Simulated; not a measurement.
# O4Li2Na2, PBE: a self-consistent calculation at fixed positions

Program: an electronic-structure code (development build), plane waves with its own PAW datasets. The cell is a known structure type with other elements put in, at an estimated volume. It was generated, and needn't be a real material.

## Input

Lengths are in Å, energies in eV and positions fractional. Keys for the starting density, mixing and convergence are left out.

```yaml
crystal:
  lattice:
    - [0.0, 4.144934, 0.0]
    - [4.144934, 0.0, 0.0]
    - [2.072467, 2.072467, -4.677514]
  atoms:
    - { symbol: O, position: [0.219, 0.219, 0.562] }
    - { symbol: O, position: [0.969, 0.469, 0.062] }
    - { symbol: O, position: [0.531, 0.031, 0.938] }
    - { symbol: O, position: [0.781, 0.781, 0.438] }
    - { symbol: Li, position: [0.0, 0.0, 0.0] }
    - { symbol: Li, position: [0.75, 0.25, 0.5] }
    - { symbol: Na, position: [0.5, 0.5, 0.0] }
    - { symbol: Na, position: [0.25, 0.75, 0.5] }
kpoints:
  mp_grid: { grid: [5, 5, 4], shift: [0.5, 0.5, 0.5] }
magnetization:
  spin_polarized: false
scf:
  occupations: { method: fermi_dirac }
  lower_state_search: "off"
hamiltonian:
  pseudopotentials: { kind: paw }
  xc: pbe
basis:
  ecutwfc: 420
```

## Result

- Free energy: -5647.0475 eV per cell, -705.8809 eV per atom (its zero depends on the PAW datasets)
- Energy extrapolated to zero smearing: -5646.8277 eV per cell
- Valence electrons: 48
- k-points at the start of the run: 30
- Spin: not polarised

Electrons near each atom are the smooth valence density's integral over a sphere (radii in Å: O 0.95, Li 1.40, Na 1.40). The spheres may overlap, only waves up to 11 Å⁻¹ are summed, and the values aren't ionic charges.

| Atom | Electrons |
|---|---|
| O 1 | 5.43 |
| O 2 | 5.43 |
| O 3 | 5.43 |
| O 4 | 5.43 |
| Li 5 | 3.47 |
| Li 6 | 3.47 |
| Na 7 | 8.94 |
| Na 8 | 8.94 |

Long-wave Fourier components of the smooth valence density, as its integral over the cell times exp(-iG·r), in electrons:

| h k l | d, Å | Re | Im |
|---|---|---|---|
| 0 1 0 | 3.790 | -3.23 | 3.23 |
| 0 1 1 | 3.790 | -3.23 | -3.23 |
| 1 0 0 | 3.790 | -3.23 | -3.23 |
| 1 0 1 | 3.790 | -3.23 | 3.23 |
| 0 1 2 | 2.492 | -8.68 | 8.68 |
| 0 1 -1 | 2.492 | -8.68 | -8.68 |
| 1 0 2 | 2.492 | -8.68 | -8.68 |
| 1 0 -1 | 2.492 | -8.68 | 8.68 |
| 1 1 0 | 2.484 | 1.58 | 0.00 |
| 1 1 2 | 2.484 | 1.58 | 0.00 |
| 1 -1 1 | 2.484 | 1.58 | 0.00 |
| 1 -1 -1 | 2.484 | 1.58 | 0.00 |
| 0 0 2 | 2.339 | 25.3 | 0.00 |
| 0 2 1 | 2.072 | 26.4 | 0.00 |

This state isn't known to be the ground state.
